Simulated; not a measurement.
# Sn3Rh3Ho3, PBE: a self-consistent calculation at fixed positions

Program: an electronic-structure code (development build), plane waves with its own PAW datasets. The cell is strained, with displaced atoms. It was generated, and needn't be a real material.

## Input

Lengths are in Å, energies in eV and positions fractional. Keys for the starting density, mixing and convergence are left out.

```yaml
crystal:
  lattice:
    - [3.863482, 6.686207, -0.007065]
    - [-3.853786, 6.68061, 0.004385]
    - [-0.005723, -0.000773, 3.861776]
  atoms:
    - { symbol: Sn, position: [0.743452, 0.242609, 0.497612] }
    - { symbol: Sn, position: [0.270987, 0.998835, 0.496916] }
    - { symbol: Sn, position: [0.993455, 0.74015, 0.477962] }
    - { symbol: Rh, position: [0.996489, 0.003382, 0.986071], spin: 1.0 }
    - { symbol: Ho, position: [0.390833, 0.595121, 0.016186], spin: -4.0 }
    - { symbol: Ho, position: [0.619981, 0.98841, 0.975807], spin: 4.0 }
    - { symbol: Ho, position: [0.983914, 0.42439, 0.016116], spin: -4.0 }
    - { symbol: Rh, position: [0.345604, 0.31435, 0.473025], spin: 1.0 }
    - { symbol: Rh, position: [0.664144, 0.685789, 0.504158], spin: -1.0 }
kpoints:
  mp_grid: { grid: [3, 3, 5], shift: [0.0, 0.5, 0.5] }
magnetization:
  spin_polarized: true
scf:
  occupations: { method: fermi_dirac, width: 0.0836 }
hamiltonian:
  pseudopotentials: { kind: paw }
  xc: pbe
basis:
  ecutwfc: 420
```

## Result

- Free energy: -71246.0936 eV per cell, -7916.2326 eV per atom (its zero depends on the PAW datasets)
- Energy extrapolated to zero smearing: -71245.9581 eV per cell
- Valence electrons: 156
- k-points at the start of the run: 23
- Spin: collinear
- Total spin moment of the cell: about -3.6 μB

Electrons near each atom are the smooth valence density's integral over a sphere (radii in Å: Sn 1.40, Rh 1.40, Ho 1.40). The spheres may overlap, only waves up to 11 Å⁻¹ are summed, and the values aren't ionic charges. The spin moments are the program's own, from other spheres that don't overlap.

| Atom | Electrons | Spin moment, μB |
|---|---|---|
| Sn 1 | 12.34 | 0.00 |
| Sn 2 | 12.30 | 0.00 |
| Sn 3 | 12.38 | 0.00 |
| Rh 4 | 16.32 | 0.01 |
| Ho 5 | 18.83 | -3.62 |
| Ho 6 | 18.94 | 3.68 |
| Ho 7 | 18.86 | -3.63 |
| Rh 8 | 16.20 | 0.00 |
| Rh 9 | 16.25 | 0.01 |

Long-wave Fourier components of the smooth valence density, as its integral over the cell times exp(-iG·r), in electrons:

| h k l | d, Å | Re | Im |
|---|---|---|---|
| 1 0 0 | 6.688 | -0.63 | 4.32 |
| 1 1 0 | 6.683 | -4.13 | 4.93 |
| 0 1 0 | 6.679 | 1.90 | 3.10 |
| 0 0 1 | 3.862 | 4.45 | -3.22 |
| 2 1 0 | 3.861 | 4.92 | -15.6 |
| 1 -1 0 | 3.859 | 5.91 | 12.5 |
| 1 2 0 | 3.856 | 9.67 | 7.97 |
| 1 0 -1 | 3.348 | 13.9 | 2.56 |
| 0 1 1 | 3.347 | 0.67 | 8.47 |
| 1 1 -1 | 3.344 | 8.12 | 1.47 |
| 2 0 0 | 3.344 | 11.2 | 6.10 |
| 1 1 1 | 3.343 | 10.0 | 1.45 |
| 2 2 0 | 3.342 | 17.6 | 4.08 |
| 1 0 1 | 3.340 | 5.51 | 0.30 |

This state isn't known to be the ground state. An open f shell has many self-consistent states, and a run often ends in a higher one.
